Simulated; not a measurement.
# Pd4Tm3Ga4, a composed functional: a self-consistent calculation at fixed positions

Program: an electronic-structure code (development build), plane waves with its own PAW datasets. The cell is a known structure type with other elements put in, then strained and with its atoms displaced. It was generated, and needn't be a real material.

## Input

Lengths are in Å, energies in eV and positions fractional. Keys for the starting density, mixing and convergence are left out.

```yaml
crystal:
  lattice:
    - [0.000192, -0.000117, 4.080979]
    - [6.812907, -3.386774, 2.040908]
    - [6.812299, 3.385937, -2.040266]
  atoms:
    - { symbol: Pd, position: [0.695416, 0.974106, 0.375465] }
    - { symbol: Pd, position: [0.291987, 0.02856, 0.631501] }
    - { symbol: Pd, position: [0.309454, 0.370442, 0.972693] }
    - { symbol: Pd, position: [0.703037, 0.629817, 0.021354] }
    - { symbol: Tm, position: [0.493614, 0.378527, 0.376239] }
    - { symbol: Tm, position: [0.513607, 0.626772, 0.630962] }
    - { symbol: Tm, position: [0.009295, 0.996003, 0.998048] }
    - { symbol: Ga, position: [0.198233, 0.305914, 0.69005] }
    - { symbol: Ga, position: [0.811653, 0.690887, 0.311085] }
    - { symbol: Ga, position: [0.999882, 0.214345, 0.218293] }
    - { symbol: Ga, position: [0.986376, 0.785112, 0.782158] }
kpoints:
  mp_grid: { grid: [5, 3, 3], shift: [0.5, 0.5, 0.5] }
magnetization:
  spin_polarized: false
scf:
  occupations: { method: fermi_dirac }
  lower_state_search: "off"
hamiltonian:
  pseudopotentials: { kind: paw }
  xc: { exchange: b88, correlation: lyp }
basis:
  ecutwfc: 420
```

## Result

- Free energy: -81930.9834 eV per cell, -7448.2712 eV per atom (its zero depends on the PAW datasets)
- Energy extrapolated to zero smearing: -81930.4467 eV per cell
- Valence electrons: 193
- k-points at the start of the run: 23
- Spin: not polarised

Electrons near each atom are the smooth valence density's integral over a sphere (radii in Å: Pd 1.40, Tm 1.40, Ga 1.40). The spheres may overlap, only waves up to 11 Å⁻¹ are summed, and the values aren't ionic charges.

| Atom | Electrons |
|---|---|
| Pd 1 | 17.59 |
| Pd 2 | 17.61 |
| Pd 3 | 17.57 |
| Pd 4 | 17.59 |
| Tm 5 | 21.04 |
| Tm 6 | 21.05 |
| Tm 7 | 20.93 |
| Ga 8 | 12.45 |
| Ga 9 | 12.38 |
| Ga 10 | 12.48 |
| Ga 11 | 12.54 |

Long-wave Fourier components of the smooth valence density, as its integral over the cell times exp(-iG·r), in electrons:

| h k l | d, Å | Re | Im |
|---|---|---|---|
| 0 1 1 | 6.813 | -14.3 | 1.17 |
| 0 1 0 | 6.065 | -2.22 | 0.68 |
| 0 0 1 | 6.064 | -2.67 | 2.01 |
| 1 1 0 | 3.909 | -0.56 | -0.82 |
| 1 0 -1 | 3.909 | 2.64 | -0.55 |
| 0 2 1 | 3.772 | 6.83 | -0.10 |
| 0 1 2 | 3.772 | 6.04 | -0.86 |
| 1 1 -1 | 3.495 | -6.78 | 0.62 |
| 1 0 0 | 3.495 | -6.81 | 0.44 |
| 0 2 2 | 3.406 | -3.14 | 4.44 |
| 0 1 -1 | 3.386 | 14.9 | 0.40 |
| 1 2 0 | 3.110 | 16.0 | -2.38 |
| 1 1 1 | 3.110 | 16.8 | -0.88 |
| 1 -1 -1 | 3.110 | 12.1 | -4.91 |

This state isn't known to be the ground state.
